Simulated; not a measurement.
# Ge4Ca2Be4, r2SCAN: a self-consistent calculation at fixed positions

Program: an electronic-structure code (development build), plane waves with its own PAW datasets. The cell is strained, with displaced atoms. It was generated, and needn't be a real material.

## Input

Lengths are in Å, energies in eV and positions fractional. Keys for the starting density, mixing and convergence are left out.

```yaml
crystal:
  lattice:
    - [3.960253, 0.015671, -0.006629]
    - [0.015671, 3.949374, -0.02378]
    - [-0.016357, -0.05868, 9.798429]
  atoms:
    - { symbol: Ge, position: [0.277408, 0.266701, 0.354531] }
    - { symbol: Ge, position: [0.750266, 0.749438, 0.639319] }
    - { symbol: Ca, position: [0.252901, 0.291446, 0.730258] }
    - { symbol: Ca, position: [0.742302, 0.747261, 0.238711] }
    - { symbol: Be, position: [0.230053, 0.251284, 0.113238] }
    - { symbol: Be, position: [0.757722, 0.756142, 0.884214] }
    - { symbol: Ge, position: [0.76618, 0.205279, 0.009837] }
    - { symbol: Ge, position: [0.273474, 0.727907, 0.00729] }
    - { symbol: Be, position: [0.740186, 0.26234, 0.52203] }
    - { symbol: Be, position: [0.250206, 0.757715, 0.487434] }
kpoints:
  mp_grid: { grid: [5, 5, 2], shift: [0.0, 0.5, 0.0] }
magnetization:
  spin_polarized: false
scf:
  occupations: { method: fermi_dirac }
  lower_state_search: "off"
hamiltonian:
  pseudopotentials: { kind: paw }
  xc: r2scan
basis:
  ecutwfc: 500
```

## Result

- Free energy: -21230.1309 eV per cell, -2123.0131 eV per atom (its zero depends on the PAW datasets)
- Energy extrapolated to zero smearing: -21230.1073 eV per cell
- Valence electrons: 84
- k-points at the start of the run: 26
- Spin: not polarised

Electrons near each atom are the smooth valence density's integral over a sphere (radii in Å: Ge 1.40, Ca 1.40, Be 1.31). The spheres may overlap, only waves up to 11 Å⁻¹ are summed, and the values aren't ionic charges.

| Atom | Electrons |
|---|---|
| Ge 1 | 13.16 |
| Ge 2 | 13.30 |
| Ca 3 | 8.55 |
| Ca 4 | 8.56 |
| Be 5 | 2.42 |
| Be 6 | 2.17 |
| Ge 7 | 13.32 |
| Ge 8 | 13.30 |
| Be 9 | 1.88 |
| Be 10 | 1.84 |

Long-wave Fourier components of the smooth valence density, as its integral over the cell times exp(-iG·r), in electrons:

| h k l | d, Å | Re | Im |
|---|---|---|---|
| 0 0 1 | 9.798 | 8.61 | -1.70 |
| 0 0 2 | 4.899 | 6.20 | -5.91 |
| 1 0 0 | 3.960 | -2.74 | 0.23 |
| 0 1 0 | 3.949 | -1.57 | 0.62 |
| 0 1 -1 | 3.678 | 7.74 | 1.99 |
| 1 0 -1 | 3.676 | 5.86 | -0.74 |
| 1 0 1 | 3.667 | -4.24 | 2.53 |
| 0 1 1 | 3.648 | -2.80 | 0.39 |
| 0 0 3 | 3.266 | 37.2 | -1.82 |
| 0 1 -2 | 3.093 | -13.7 | 1.47 |
| 1 0 -2 | 3.085 | -17.5 | 2.20 |
| 1 0 2 | 3.075 | 18.2 | -1.07 |
| 0 1 2 | 3.057 | 19.9 | -0.01 |
| 1 1 0 | 2.807 | -10.1 | 5.20 |

This state isn't known to be the ground state.
